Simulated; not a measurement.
# Zr2Li2P2, LDA: a self-consistent calculation at fixed positions

Program: an electronic-structure code (development build), plane waves with its own PAW datasets. The cell is a known structure type with other elements put in, at an estimated volume. It was generated, and needn't be a real material.

## Input

Lengths are in Å, energies in eV and positions fractional. Keys for the starting density, mixing and convergence are left out.

```yaml
crystal:
  lattice:
    - [3.883855, 0.0, 0.0]
    - [0.0, 3.883855, 0.0]
    - [0.0, 0.0, 6.477029]
  atoms:
    - { symbol: Zr, position: [0.0, 0.0, 0.0] }
    - { symbol: Zr, position: [0.5, 0.5, 0.0] }
    - { symbol: Li, position: [0.5, 0.0, 0.659] }
    - { symbol: Li, position: [0.0, 0.5, 0.341] }
    - { symbol: P, position: [0.5, 0.0, 0.219] }
    - { symbol: P, position: [0.0, 0.5, 0.781] }
kpoints:
  mp_grid: { grid: [5, 5, 3], shift: [0.0, 0.0, 0.0] }
magnetization:
  spin_polarized: false
scf:
  occupations: { method: fermi_dirac, width: 0.0114 }
  lower_state_search: "off"
hamiltonian:
  pseudopotentials: { kind: paw }
  xc: lda
basis:
  ecutwfc: 420
```

## Result

- Free energy: -10012.3148 eV per cell, -1668.7191 eV per atom (its zero depends on the PAW datasets)
- Energy extrapolated to zero smearing: -10012.3127 eV per cell
- Valence electrons: 40
- k-points at the start of the run: 12
- Spin: not polarised

Electrons near each atom are the smooth valence density's integral over a sphere (radii in Å: Zr 1.40, Li 1.40, P 1.39). The spheres may overlap, only waves up to 11 Å⁻¹ are summed, and the values aren't ionic charges.

| Atom | Electrons |
|---|---|
| Zr 1 | 10.92 |
| Zr 2 | 10.92 |
| Li 3 | 2.73 |
| Li 4 | 2.73 |
| P 5 | 5.13 |
| P 6 | 5.13 |

Long-wave Fourier components of the smooth valence density, as its integral over the cell times exp(-iG·r), in electrons:

| h k l | d, Å | Re | Im |
|---|---|---|---|
| 0 0 1 | 6.477 | 19.2 | 0.00 |
| 0 1 1 | 3.331 | 0.00 | -1.08 |
| 0 1 -1 | 3.331 | 0.00 | 1.08 |
| 1 0 1 | 3.331 | 0.00 | 1.08 |
| 1 0 -1 | 3.331 | 0.00 | -1.08 |
| 0 0 2 | 3.239 | 7.53 | 0.00 |
| 1 1 0 | 2.746 | 4.18 | 0.00 |
| 1 -1 0 | 2.746 | 4.18 | 0.00 |
| 1 1 1 | 2.528 | 10.8 | 0.00 |
| 1 1 -1 | 2.528 | 10.8 | 0.00 |
| 1 -1 1 | 2.528 | 10.8 | 0.00 |
| 1 -1 -1 | 2.528 | 10.8 | 0.00 |
| 0 1 2 | 2.487 | 0.00 | -3.98 |
| 0 1 -2 | 2.487 | 0.00 | 3.98 |

This state isn't known to be the ground state.
